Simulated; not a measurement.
# TeV4, a composed functional: a self-consistent calculation at fixed positions

Program: an electronic-structure code (development build), plane waves with its own PAW datasets. The system is an isolated atom, molecule or cluster in a periodic box.

## Input

Lengths are in Å, energies in eV and positions fractional. Keys for the starting density, mixing and convergence are left out.

```yaml
crystal:
  lattice:
    - [11.762068, 0.0, 0.0]
    - [0.0, 12.845097, 0.0]
    - [0.0, 0.0, 13.801954]
  atoms:
    - { symbol: Te, position: [0.586413789, 0.547614226, 0.514657916], spin: 0.6 }
    - { symbol: V, position: [0.383248208, 0.564840621, 0.415211426], spin: 2.52 }
    - { symbol: V, position: [0.501351805, 0.64906521, 0.673394693], spin: -2.52 }
    - { symbol: V, position: [0.531107875, 0.35093479, 0.591899461], spin: -2.52 }
    - { symbol: V, position: [0.616751792, 0.617736645, 0.326605307], spin: -2.52 }
kpoints:
  mp_grid: { grid: [1, 1, 1], shift: [0.0, 0.0, 0.0] }
magnetization:
  spin_polarized: true
scf:
  occupations: { method: cold, width: 0.1698 }
  lower_state_search: "off"
hamiltonian:
  pseudopotentials: { kind: paw }
  xc:
    exchange: { pbe: { weight: 1.0, kappa: 0.842, mu: 0.1336 } }
    correlation: pbesol
basis:
  ecutwfc: 420
```

## Result

- Free energy: -18449.5501 eV per cell, -3689.9100 eV per atom (its zero depends on the PAW datasets)
- Valence electrons: 68
- Spin: collinear
- Total spin moment of the cell: about -8.9 μB

Electrons near each atom are the smooth valence density's integral over a sphere (radii in Å: Te 1.40, V 1.40). The spheres may overlap, only waves up to 11 Å⁻¹ are summed, and the values aren't ionic charges. The spin moments are the program's own, from other spheres that don't overlap.

| Atom | Electrons | Spin moment, μB |
|---|---|---|
| Te 1 | 14.18 | 0.07 |
| V 2 | 11.71 | 3.07 |
| V 3 | 11.70 | -3.18 |
| V 4 | 11.68 | -3.26 |
| V 5 | 11.71 | -3.11 |

Long-wave Fourier components of the smooth valence density, as its integral over the cell times exp(-iG·r), in electrons:

| h k l | d, Å | Re | Im |
|---|---|---|---|
| 0 0 1 | 13.802 | -48.8 | 1.90 |
| 0 1 0 | 12.845 | -50.7 | 18.0 |
| 1 0 0 | 11.762 | -56.6 | 10.5 |
| 0 1 1 | 9.403 | 43.7 | -6.89 |
| 0 1 -1 | 9.403 | 31.8 | -10.8 |
| 1 0 1 | 8.952 | 41.5 | -12.3 |
| 1 0 -1 | 8.952 | 39.6 | -0.85 |
| 1 1 0 | 8.675 | 38.8 | -21.1 |
| 1 -1 0 | 8.675 | 44.2 | 6.23 |
| 1 1 1 | 7.345 | -33.8 | 15.9 |
| 1 1 -1 | 7.345 | -27.0 | 5.92 |
| 1 -1 1 | 7.345 | -28.1 | -3.90 |
| 1 -1 -1 | 7.345 | -34.7 | 1.36 |
| 0 0 2 | 6.901 | 11.3 | -3.10 |

This state isn't known to be the ground state.
